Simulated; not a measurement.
# Pb3Tb, PBE +U: a self-consistent calculation at fixed positions

Program: an electronic-structure code (development build), plane waves with its own PAW datasets. The cell is strained, with displaced atoms. It was generated, and needn't be a real material.

## Input

Lengths are in Å, energies in eV and positions fractional. Keys for the starting density, mixing and convergence are left out.

```yaml
crystal:
  lattice:
    - [5.005394, -0.061991, 0.145448]
    - [-0.061991, 4.777299, 0.020312]
    - [0.145448, 0.020312, 4.844996]
  atoms:
    - { symbol: Pb, position: [0.990245, 0.489268, 0.50219] }
    - { symbol: Pb, position: [0.451294, 0.901523, 0.501236] }
    - { symbol: Pb, position: [0.535923, 0.514296, 0.008295] }
    - { symbol: Tb, position: [0.934589, 0.945897, 0.983556] }
kpoints:
  mp_grid: { grid: [4, 4, 4], shift: [0.5, 0.5, 0.0] }
magnetization:
  spin_polarized: true
scf:
  occupations: { method: fermi_dirac }
hamiltonian:
  pseudopotentials: { kind: paw }
  xc: pbe
  hubbard:
    projectors: all-electron-ortho-atomic
    sites: [{ species: Tb, l: f, u_eff: 2.02 }]
basis:
  ecutwfc: 420
```

## Result

- Free energy: -45663.0263 eV per cell, -11415.7566 eV per atom (its zero depends on the PAW datasets)
- Energy extrapolated to zero smearing: -45662.9710 eV per cell
- Valence electrons: 61
- k-points at the start of the run: 32
- Spin: collinear
- Total spin moment of the cell: about 5.8 μB

Electrons near each atom are the smooth valence density's integral over a sphere (radii in Å: Pb 1.40, Tb 1.40). The spheres may overlap, only waves up to 11 Å⁻¹ are summed, and the values aren't ionic charges. The spin moments are the program's own, from other spheres that don't overlap.

| Atom | Electrons | Spin moment, μB |
|---|---|---|
| Pb 1 | 12.10 | -0.01 |
| Pb 2 | 12.10 | -0.01 |
| Pb 3 | 12.15 | -0.01 |
| Tb 4 | 16.77 | 5.74 |

Eigenvalues of the Hubbard occupation matrices (spin up; spin down):

- Tb 4 4f: 1.00 1.00 1.00 1.00 1.00 1.00 1.00; 0.00 0.01 0.01 0.01 0.02 0.29 0.99

Long-wave Fourier components of the smooth valence density, as its integral over the cell times exp(-iG·r), in electrons:

| h k l | d, Å | Re | Im |
|---|---|---|---|
| 1 0 0 | 4.997 | 3.92 | 5.97 |
| 0 0 1 | 4.839 | 4.34 | 1.24 |
| 0 1 0 | 4.776 | 1.62 | 11.4 |
| 1 0 1 | 3.584 | 2.42 | 11.0 |
| 1 -1 0 | 3.498 | 4.47 | 2.43 |
| 0 1 1 | 3.415 | 4.45 | 2.25 |
| 1 1 0 | 3.409 | 3.62 | -1.81 |
| 0 1 -1 | 3.383 | 5.29 | -0.97 |
| 1 0 -1 | 3.378 | 3.19 | 7.21 |
| 1 -1 1 | 2.882 | 32.0 | -1.79 |
| 1 1 1 | 2.851 | 25.1 | 12.3 |
| 1 -1 -1 | 2.790 | 31.2 | -2.94 |
| 1 1 -1 | 2.727 | 25.5 | 11.0 |
| 2 0 0 | 2.499 | 23.0 | 8.80 |

This state isn't known to be the ground state. An open f shell has many self-consistent states, and a run often ends in a higher one.
